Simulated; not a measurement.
# O2Nd2F2, PBE with spin-orbit coupling: a self-consistent calculation at fixed positions

Program: an electronic-structure code (development build), plane waves with its own PAW datasets. The cell is strained, with displaced atoms. It was generated, and needn't be a real material.

## Input

Lengths are in Å, energies in eV and positions fractional. Keys for the starting density, mixing and convergence are left out.

```yaml
crystal:
  lattice:
    - [1.931061, 3.490663, 0.105547]
    - [-1.994278, 3.527161, -0.001912]
    - [0.19906, -2.24017, 6.282605]
  atoms:
    - { symbol: O, position: [0.089292, 0.156098, 0.372578] }
    - { symbol: O, position: [0.855337, 0.780581, 0.615268] }
    - { symbol: Nd, position: [0.269398, 0.168596, 0.707024], spin: 3, spin_axis: [-0.45103, -0.88574, -0.10976] }
    - { symbol: Nd, position: [0.685964, 0.776591, 0.27494], spin: 3, spin_axis: [-0.45103, -0.88574, -0.10976] }
    - { symbol: F, position: [0.308786, 0.430326, 0.107013] }
    - { symbol: F, position: [0.660876, 0.619259, 0.870676] }
kpoints:
  mp_grid: { grid: [5, 5, 3], shift: [0.0, 0.0, 0.0] }
magnetization:
  noncollinear: true
  spin_orbit: true
scf:
  occupations: { method: fermi_dirac }
hamiltonian:
  pseudopotentials: { kind: paw_fr }
  xc: pbe
basis:
  ecutwfc: 420
```

## Result

- Free energy: -17438.2076 eV per cell, -2906.3679 eV per atom (its zero depends on the PAW datasets)
- Energy extrapolated to zero smearing: -17438.1721 eV per cell
- Valence electrons: 54
- k-points at the start of the run: 75
- Spin: spinor wavefunctions
- Total spin moment of the cell: about (-0.7, -1.6, 5.5) μB

Electrons near each atom are the smooth valence density's integral over a sphere (radii in Å: O 0.95, Nd 1.40, F 0.96). The spheres may overlap, only waves up to 11 Å⁻¹ are summed, and the values aren't ionic charges. The spin moments are the program's own, under a smooth weight round each atom that overlaps its neighbours', so an atom can show some of a neighbour's spin and they needn't add up to the total.

| Atom | Electrons | Spin moment (x, y, z), μB |
|---|---|---|
| O 1 | 5.76 | -0.01, -0.03, 0.08 |
| O 2 | 5.76 | -0.01, -0.03, 0.09 |
| Nd 3 | 11.75 | -0.30, -0.74, 2.56 |
| Nd 4 | 11.68 | -0.32, -0.78, 2.59 |
| F 5 | 6.72 | 0.00, -0.01, 0.03 |
| F 6 | 6.74 | -0.01, -0.01, 0.04 |

Long-wave Fourier components of the smooth valence density, as its integral over the cell times exp(-iG·r), in electrons:

| h k l | d, Å | Re | Im |
|---|---|---|---|
| 0 0 1 | 6.308 | -3.30 | 0.10 |
| 1 1 -1 | 3.429 | 1.48 | 4.63 |
| 1 0 0 | 3.378 | -1.88 | 0.22 |
| 0 1 0 | 3.375 | -0.87 | 3.14 |
| 1 1 0 | 3.322 | -18.7 | -5.67 |
| 0 1 -1 | 3.278 | -13.7 | -0.51 |
| 0 0 2 | 3.154 | -11.3 | -1.28 |
| 1 0 -1 | 3.132 | -9.93 | -1.05 |
| 1 0 1 | 2.845 | -6.48 | -1.10 |
| 1 1 -2 | 2.776 | -7.30 | 1.92 |
| 0 1 1 | 2.744 | -8.30 | 1.31 |
| 1 1 1 | 2.613 | 5.73 | -0.14 |
| 0 1 -2 | 2.594 | -1.72 | -2.27 |
| 1 0 -2 | 2.450 | 9.57 | -0.67 |

This state isn't known to be the ground state. An open f shell has many self-consistent states, and a run often ends in a higher one.
